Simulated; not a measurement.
# Rb2Li2Cr2O8, r2SCAN: a self-consistent calculation at fixed positions

Program: an electronic-structure code (development build), plane waves with its own PAW datasets. The cell matches entry 2100907 of the Crystallography Open Database, at 1.041 times its volume per atom.

## Input

Lengths are in Å, energies in eV and positions fractional. Keys for the starting density, mixing and convergence are left out.

```yaml
crystal:
  lattice:
    - [2.772279, 4.801722, 0.0]
    - [-2.772279, 4.801722, 0.0]
    - [0.0, 0.0, 9.262886]
  atoms:
    - { symbol: Rb, position: [0.0, 0.0, 0.0] }
    - { symbol: Rb, position: [0.0, 0.0, 0.5] }
    - { symbol: Li, position: [0.3333, 0.3334, 0.182] }
    - { symbol: Li, position: [0.6666, 0.6667, 0.682] }
    - { symbol: Cr, position: [0.3333, 0.3334, 0.7917] }
    - { symbol: Cr, position: [0.6666, 0.6667, 0.2917] }
    - { symbol: O, position: [0.3333, 0.3334, 0.97] }
    - { symbol: O, position: [0.6666, 0.6667, 0.47] }
    - { symbol: O, position: [0.401, 0.964, 0.2349] }
    - { symbol: O, position: [0.036, 0.365, 0.7349] }
    - { symbol: O, position: [0.635, 0.401, 0.2349] }
    - { symbol: O, position: [0.599, 0.036, 0.7349] }
    - { symbol: O, position: [0.964, 0.635, 0.2349] }
    - { symbol: O, position: [0.365, 0.599, 0.7349] }
kpoints:
  mp_grid: { grid: [4, 4, 2], shift: [0.0, 0.0, 0.5] }
magnetization:
  spin_polarized: false
scf:
  occupations: { method: fermi_dirac }
  lower_state_search: "off"
hamiltonian:
  pseudopotentials: { kind: paw }
  xc: r2scan
basis:
  ecutwfc: 500
```

## Result

- Free energy: -18289.5963 eV per cell, -1306.3997 eV per atom (its zero depends on the PAW datasets)
- Energy extrapolated to zero smearing: -18289.5963 eV per cell
- Valence electrons: 100
- k-points at the start of the run: 16
- Spin: not polarised

Electrons near each atom are the smooth valence density's integral over a sphere (radii in Å: Rb 1.40, Li 1.40, Cr 1.40, O 0.95). The spheres may overlap, only waves up to 11 Å⁻¹ are summed, and the values aren't ionic charges.

| Atom | Electrons |
|---|---|
| Rb 1 | 7.44 |
| Rb 2 | 7.44 |
| Li 3 | 3.53 |
| Li 4 | 3.53 |
| Cr 5 | 16.72 |
| Cr 6 | 16.72 |
| O 7 | 5.71 |
| O 8 | 5.71 |
| O 9 | 5.71 |
| O 10 | 5.71 |
| O 11 | 5.71 |
| O 12 | 5.71 |
| O 13 | 5.71 |
| O 14 | 5.71 |

Long-wave Fourier components of the smooth valence density, as the integral over the cell of the density times exp(-iG·r), in electrons:

| h k l | d, Å | Re | Im |
|---|---|---|---|
| 0 1 0 | 4.802 | -11.9 | 0.01 |
| 1 0 0 | 4.802 | -11.9 | -0.01 |
| 1 1 0 | 4.802 | -11.9 | 0.00 |
| 0 0 2 | 4.631 | -32.0 | 5.67 |
| 0 1 1 | 4.263 | 20.7 | -15.1 |
| 0 1 -1 | 4.263 | -20.7 | -15.1 |
| 1 0 1 | 4.263 | 20.7 | -15.1 |
| 1 0 -1 | 4.263 | -20.7 | -15.1 |
| 1 1 1 | 4.263 | -20.7 | 15.1 |
| 1 1 -1 | 4.263 | 20.7 | 15.1 |
| 0 1 2 | 3.333 | 19.3 | -4.24 |
| 0 1 -2 | 3.333 | 19.3 | 4.24 |
| 1 0 2 | 3.333 | 19.3 | -4.24 |
| 1 0 -2 | 3.333 | 19.3 | 4.24 |

This state isn't known to be the ground state. Spin polarisation was switched off, and a magnetic state may lie much lower.
